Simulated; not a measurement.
# Au3Cd3Ce3, PBE: a self-consistent calculation at fixed positions

Program: an electronic-structure code (development build), plane waves with its own PAW datasets. The cell is disordered. It was generated, and needn't be a real material.

## Input

Lengths are in Å, energies in eV and positions fractional. Keys for the starting density, mixing and convergence are left out.

```yaml
crystal:
  lattice:
    - [6.350297, -0.605728, -0.706242]
    - [0.790688, 5.230427, 0.065649]
    - [-0.020969, 0.04939, 6.854923]
  atoms:
    - { symbol: Au, position: [0.600336, 0.878053, 0.459336] }
    - { symbol: Cd, position: [0.67951, 0.218627, 0.186175] }
    - { symbol: Cd, position: [0.708809, 0.103078, 0.801851] }
    - { symbol: Cd, position: [0.738971, 0.715894, 0.117526] }
    - { symbol: Au, position: [0.315273, 0.925061, 0.722791] }
    - { symbol: Au, position: [0.41933, 0.48891, 0.913485] }
    - { symbol: Ce, position: [0.364252, 0.395749, 0.472727] }
    - { symbol: Ce, position: [0.947498, 0.582514, 0.724759] }
    - { symbol: Ce, position: [0.18618, 0.915316, 0.174357] }
kpoints:
  mp_grid: { grid: [3, 4, 3], shift: [0.5, 0.5, 0.5] }
magnetization:
  spin_polarized: false
scf:
  occupations: { method: fermi_dirac }
  lower_state_search: "off"
hamiltonian:
  pseudopotentials: { kind: paw }
  xc: pbe
basis:
  ecutwfc: 420
```

## Result

- Free energy: -83938.8515 eV per cell, -9326.5391 eV per atom (its zero depends on the PAW datasets)
- Energy extrapolated to zero smearing: -83938.4266 eV per cell
- Valence electrons: 153
- k-points at the start of the run: 18
- Spin: not polarised

Electrons near each atom are the smooth valence density's integral over a sphere (radii in Å: Au 1.40, Cd 1.40, Ce 1.40). The spheres may overlap, only waves up to 11 Å⁻¹ are summed, and the values aren't ionic charges.

| Atom | Electrons |
|---|---|
| Au 1 | 18.03 |
| Cd 2 | 18.95 |
| Cd 3 | 18.95 |
| Cd 4 | 18.95 |
| Au 5 | 17.92 |
| Au 6 | 17.94 |
| Ce 7 | 9.41 |
| Ce 8 | 9.31 |
| Ce 9 | 9.30 |

Long-wave Fourier components of the smooth valence density, as its integral over the cell times exp(-iG·r), in electrons:

| h k l | d, Å | Re | Im |
|---|---|---|---|
| 0 0 1 | 6.809 | 15.1 | 9.00 |
| 1 0 0 | 6.367 | -42.5 | 25.4 |
| 0 1 0 | 5.281 | 16.6 | 10.2 |
| 1 0 -1 | 4.942 | -18.3 | 13.9 |
| 1 0 1 | 4.404 | 21.6 | 11.2 |
| 0 1 1 | 4.225 | -12.3 | -0.40 |
| 1 1 0 | 4.181 | 1.48 | 15.5 |
| 0 1 -1 | 4.123 | -13.8 | -8.06 |
| 1 -1 0 | 3.958 | -11.2 | 4.29 |
| 1 1 -1 | 3.654 | 23.2 | 3.56 |
| 1 -1 -1 | 3.564 | 15.8 | 5.45 |
| 1 1 1 | 3.478 | 18.5 | 11.8 |
| 0 0 2 | 3.404 | -18.4 | -6.99 |
| 1 -1 1 | 3.295 | 4.97 | -23.0 |

This state isn't known to be the ground state.
